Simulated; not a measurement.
# Er2SrNiO5, PBE: a self-consistent calculation at fixed positions

Program: an electronic-structure code (development build), plane waves with its own PAW datasets. The cell is a known structure type with other elements put in, at an estimated volume. It was generated, and needn't be a real material.

## Input

Lengths are in Å, energies in eV and positions fractional. Keys for the starting density, mixing and convergence are left out.

```yaml
crystal:
  lattice:
    - [0.0, 5.735115, 0.0]
    - [3.751004, 0.0, 0.0]
    - [1.875502, 2.867558, -5.643473]
  atoms:
    - { symbol: Er, position: [0.2027, 0.2027, 0.5946] }
    - { symbol: Er, position: [0.7973, 0.7973, 0.4054] }
    - { symbol: Sr, position: [0.5, 0.0, 0.0] }
    - { symbol: Ni, position: [0.0, 0.5, 0.0] }
    - { symbol: O, position: [0.3892, 0.6483, 0.7034] }
    - { symbol: O, position: [0.9074, 0.6483, 0.7034] }
    - { symbol: O, position: [0.6108, 0.3517, 0.2966] }
    - { symbol: O, position: [0.0926, 0.3517, 0.2966] }
    - { symbol: O, position: [0.0, 0.0, 0.0] }
kpoints:
  mp_grid: { grid: [4, 5, 3], shift: [0.5, 0.5, 0.0] }
magnetization:
  spin_polarized: false
scf:
  occupations: { method: fermi_dirac }
  lower_state_search: "off"
hamiltonian:
  pseudopotentials: { kind: paw }
  xc: pbe
total_charge: 1
basis:
  ecutwfc: 420
```

## Result

- Free energy: -36414.4854 eV per cell, -4046.0539 eV per atom (its zero depends on the PAW datasets)
- Energy extrapolated to zero smearing: -36413.8910 eV per cell
- Valence electrons: 101
- k-points at the start of the run: 30
- Spin: not polarised

Electrons near each atom are the smooth valence density's integral over a sphere (radii in Å: Er 1.40, Sr 1.40, Ni 1.38, O 0.95). The spheres may overlap, only waves up to 11 Å⁻¹ are summed, and the values aren't ionic charges.

| Atom | Electrons |
|---|---|
| Er 1 | 20.03 |
| Er 2 | 20.03 |
| Sr 3 | 7.89 |
| Ni 4 | 17.95 |
| O 5 | 5.58 |
| O 6 | 5.58 |
| O 7 | 5.58 |
| O 8 | 5.58 |
| O 9 | 5.71 |

Long-wave Fourier components of the smooth valence density, as its integral over the cell times exp(-iG·r), in electrons:

| h k l | d, Å | Re | Im |
|---|---|---|---|
| 0 0 1 | 5.644 | -8.45 | 0.00 |
| 1 0 0 | 5.113 | 25.9 | 0.00 |
| 1 0 1 | 5.113 | 25.9 | 0.00 |
| 0 1 0 | 3.560 | -6.45 | 0.00 |
| 0 1 1 | 3.560 | -6.45 | 0.00 |
| 1 0 2 | 3.146 | -10.8 | 0.00 |
| 1 0 -1 | 3.146 | -10.8 | 0.00 |
| 1 1 1 | 3.139 | 14.9 | 0.00 |
| 1 -1 0 | 3.139 | 14.9 | 0.00 |
| 2 0 1 | 2.868 | 32.5 | 0.00 |
| 0 0 2 | 2.822 | 17.6 | 0.00 |
| 1 1 0 | 2.743 | -35.1 | 0.00 |
| 1 1 2 | 2.743 | -35.1 | 0.00 |
| 1 -1 1 | 2.743 | -35.1 | 0.00 |

This state isn't known to be the ground state.
